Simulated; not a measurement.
# Cu2B2Sm2, a composed functional: a self-consistent calculation at fixed positions

Program: an electronic-structure code (development build), plane waves with its own PAW datasets. The cell is a known structure type with other elements put in, at an estimated volume. It was generated, and needn't be a real material.

## Input

Lengths are in Å, energies in eV and positions fractional. Keys for the starting density, mixing and convergence are left out.

```yaml
crystal:
  lattice:
    - [3.956007, 0.0, 0.0]
    - [-1.978004, 3.426006, 0.0]
    - [0.0, 0.0, 7.033221]
  atoms:
    - { symbol: Cu, position: [0.3333, 0.6667, 0.25] }
    - { symbol: Cu, position: [0.6666, 0.3333, 0.75] }
    - { symbol: B, position: [0.3333, 0.6667, 0.75] }
    - { symbol: B, position: [0.6666, 0.3333, 0.25] }
    - { symbol: Sm, position: [0.0, 0.0, 0.0] }
    - { symbol: Sm, position: [0.0, 0.0, 0.5] }
kpoints:
  mp_grid: { grid: [5, 5, 3], shift: [0.0, 0.0, 0.5] }
magnetization:
  spin_polarized: false
scf:
  occupations: { method: fermi_dirac }
  lower_state_search: "off"
hamiltonian:
  pseudopotentials: { kind: paw }
  xc:
    exchange: { pbe: { weight: 1.0, kappa: 0.768, mu: 0.1739 } }
    correlation: lyp
basis:
  ecutwfc: 420
```

## Result

- Free energy: -29880.1497 eV per cell, -4980.0249 eV per atom (its zero depends on the PAW datasets)
- Energy extrapolated to zero smearing: -29879.5044 eV per cell
- Valence electrons: 76
- k-points at the start of the run: 18
- Spin: not polarised

Electrons near each atom are the smooth valence density's integral over a sphere (radii in Å: Cu 1.40, B 1.15, Sm 1.40). The spheres may overlap, only waves up to 11 Å⁻¹ are summed, and the values aren't ionic charges.

| Atom | Electrons |
|---|---|
| Cu 1 | 18.77 |
| Cu 2 | 18.77 |
| B 3 | 2.61 |
| B 4 | 2.61 |
| Sm 5 | 13.69 |
| Sm 6 | 13.69 |

Long-wave Fourier components of the smooth valence density, as its integral over the cell times exp(-iG·r), in electrons:

| h k l | d, Å | Re | Im |
|---|---|---|---|
| 0 0 2 | 3.517 | -14.6 | 0.00 |
| 0 1 0 | 3.426 | 2.42 | 0.00 |
| 1 0 0 | 3.426 | 2.41 | -0.01 |
| 1 -1 0 | 3.426 | 2.41 | -0.01 |
| 0 1 1 | 3.080 | 23.0 | 0.00 |
| 0 1 -1 | 3.080 | -23.0 | 0.00 |
| 1 0 1 | 3.080 | -23.0 | -0.01 |
| 1 0 -1 | 3.080 | 23.0 | 0.01 |
| 1 -1 1 | 3.080 | 23.0 | 0.01 |
| 1 -1 -1 | 3.080 | -23.0 | -0.01 |
| 0 1 2 | 2.454 | 27.8 | 0.00 |
| 0 1 -2 | 2.454 | 27.8 | 0.00 |
| 1 0 2 | 2.454 | 27.8 | 0.00 |
| 1 0 -2 | 2.454 | 27.8 | 0.00 |

This state isn't known to be the ground state.
